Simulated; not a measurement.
# Se4K2Nb2, PBEsol: a self-consistent calculation at fixed positions

Program: an electronic-structure code (development build), plane waves with its own PAW datasets. The cell is disordered. It was generated, and needn't be a real material.

## Input

Lengths are in Å, energies in eV and positions fractional. Keys for the starting density, mixing and convergence are left out.

```yaml
crystal:
  lattice:
    - [5.806106, -0.970735, 1.416295]
    - [0.195709, 6.592974, -0.068745]
    - [-0.332492, 0.162036, 4.743844]
  atoms:
    - { symbol: Se, position: [0.443226, 0.695189, 0.727097] }
    - { symbol: Se, position: [0.190494, 0.371032, 0.802622] }
    - { symbol: Se, position: [0.793448, 0.512659, 0.702806] }
    - { symbol: Se, position: [0.978455, 0.524683, 0.204701] }
    - { symbol: K, position: [0.488194, 0.392622, 0.245528] }
    - { symbol: K, position: [0.162289, 0.960681, 0.069544] }
    - { symbol: Nb, position: [0.845744, 0.111919, 0.652104] }
    - { symbol: Nb, position: [0.631794, 0.878833, 0.216066] }
kpoints:
  mp_grid: { grid: [3, 3, 4], shift: [0.0, 0.5, 0.0] }
magnetization:
  spin_polarized: false
scf:
  occupations: { method: gaussian, width: 0.0133 }
  lower_state_search: "off"
hamiltonian:
  pseudopotentials: { kind: paw }
  xc: pbesol
basis:
  ecutwfc: 420
```

## Result

- Free energy: -33714.5670 eV per cell, -4214.3209 eV per atom (its zero depends on the PAW datasets)
- Energy extrapolated to zero smearing: -33714.5664 eV per cell
- Valence electrons: 108
- k-points at the start of the run: 19
- Spin: not polarised

Electrons near each atom are the smooth valence density's integral over a sphere (radii in Å: Se 1.40, K 1.40, Nb 1.40). The spheres may overlap, only waves up to 11 Å⁻¹ are summed, and the values aren't ionic charges.

| Atom | Electrons |
|---|---|
| Se 1 | 15.12 |
| Se 2 | 15.24 |
| Se 3 | 15.09 |
| Se 4 | 15.10 |
| K 5 | 8.02 |
| K 6 | 8.01 |
| Nb 7 | 11.11 |
| Nb 8 | 11.12 |

Long-wave Fourier components of the smooth valence density, as its integral over the cell times exp(-iG·r), in electrons:

| h k l | d, Å | Re | Im |
|---|---|---|---|
| 0 1 0 | 6.530 | -25.8 | 4.04 |
| 1 0 0 | 5.918 | 5.10 | 7.36 |
| 1 -1 0 | 4.725 | -3.15 | 17.7 |
| 0 0 1 | 4.692 | 5.16 | 14.6 |
| 1 1 0 | 4.109 | -11.9 | -13.6 |
| 1 0 1 | 4.013 | 7.78 | -15.5 |
| 0 1 1 | 3.893 | 5.78 | -9.48 |
| 0 1 -1 | 3.733 | -3.93 | 11.7 |
| 1 -1 1 | 3.509 | -16.9 | 3.46 |
| 1 0 -1 | 3.412 | 1.17 | -10.4 |
| 1 1 1 | 3.336 | 7.70 | 13.3 |
| 0 2 0 | 3.265 | 20.2 | 6.84 |
| 1 -1 -1 | 3.175 | 18.5 | -10.2 |
| 1 -2 0 | 3.044 | 9.70 | 18.2 |

This state isn't known to be the ground state.
